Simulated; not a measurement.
# Br2Rb2F8, a composed functional: a self-consistent calculation at fixed positions

Program: an electronic-structure code (development build), plane waves with its own PAW datasets. The cell is disordered. It was generated, and needn't be a real material.

## Input

Lengths are in Å, energies in eV and positions fractional. Keys for the starting density, mixing and convergence are left out.

```yaml
crystal:
  lattice:
    - [7.137029, 0.343768, -0.612533]
    - [0.901032, 5.33214, 1.469989]
    - [-1.037366, 1.186271, 6.80683]
  atoms:
    - { symbol: Br, position: [0.999234, 0.963162, 0.988201] }
    - { symbol: Br, position: [0.716902, 0.599499, 0.557492] }
    - { symbol: Rb, position: [0.99008, 0.336543, 0.255742] }
    - { symbol: Rb, position: [0.499358, 0.010172, 0.809719] }
    - { symbol: F, position: [0.725623, 0.973303, 0.250439] }
    - { symbol: F, position: [0.379886, 0.877093, 0.421769] }
    - { symbol: F, position: [0.371368, 0.161667, 0.148116] }
    - { symbol: F, position: [0.057551, 0.227929, 0.703746] }
    - { symbol: F, position: [0.323103, 0.702221, 0.23753] }
    - { symbol: F, position: [0.042763, 0.484338, 0.808399] }
    - { symbol: F, position: [0.550544, 0.382186, 0.37589] }
    - { symbol: F, position: [0.749924, 0.028434, 0.5089] }
kpoints:
  mp_grid: { grid: [3, 4, 3], shift: [0.0, 0.0, 0.5] }
magnetization:
  spin_polarized: false
scf:
  occupations: { method: fermi_dirac }
  lower_state_search: "off"
hamiltonian:
  pseudopotentials: { kind: paw }
  xc: { exchange: r2scan, correlation: pbe }
basis:
  ecutwfc: 500
```

## Result

- Free energy: -18599.7726 eV per cell, -1549.9811 eV per atom (its zero depends on the PAW datasets)
- Energy extrapolated to zero smearing: -18599.5637 eV per cell
- Valence electrons: 88
- k-points at the start of the run: 19
- Spin: not polarised

Electrons near each atom are the smooth valence density's integral over a sphere (radii in Å: Br 1.40, Rb 1.40, F 0.96). The spheres may overlap, only waves up to 11 Å⁻¹ are summed, and the values aren't ionic charges.

| Atom | Electrons |
|---|---|
| Br 1 | 5.78 |
| Br 2 | 5.60 |
| Rb 3 | 7.47 |
| Rb 4 | 7.45 |
| F 5 | 6.56 |
| F 6 | 6.53 |
| F 7 | 6.49 |
| F 8 | 6.60 |
| F 9 | 6.51 |
| F 10 | 6.55 |
| F 11 | 6.48 |
| F 12 | 6.53 |

Long-wave Fourier components of the smooth valence density, as its integral over the cell times exp(-iG·r), in electrons:

| h k l | d, Å | Re | Im |
|---|---|---|---|
| 1 0 0 | 6.664 | -2.54 | 1.77 |
| 0 0 1 | 6.072 | -9.37 | -11.7 |
| 1 0 -1 | 5.463 | 11.3 | -24.9 |
| 0 1 1 | 5.117 | 5.56 | -4.99 |
| 0 1 0 | 4.912 | 12.5 | -8.29 |
| 1 1 0 | 4.688 | -9.49 | -4.31 |
| 1 1 1 | 4.139 | -1.06 | -7.64 |
| 1 -1 -1 | 3.982 | 0.92 | -5.49 |
| 1 0 1 | 3.900 | 6.88 | 3.10 |
| 1 -1 0 | 3.483 | -11.3 | 12.9 |
| 2 0 -1 | 3.431 | -5.22 | -10.7 |
| 1 1 -1 | 3.393 | -11.5 | 16.0 |
| 0 1 2 | 3.349 | 2.21 | 4.53 |
| 2 0 0 | 3.332 | 8.93 | 3.60 |

This state isn't known to be the ground state.
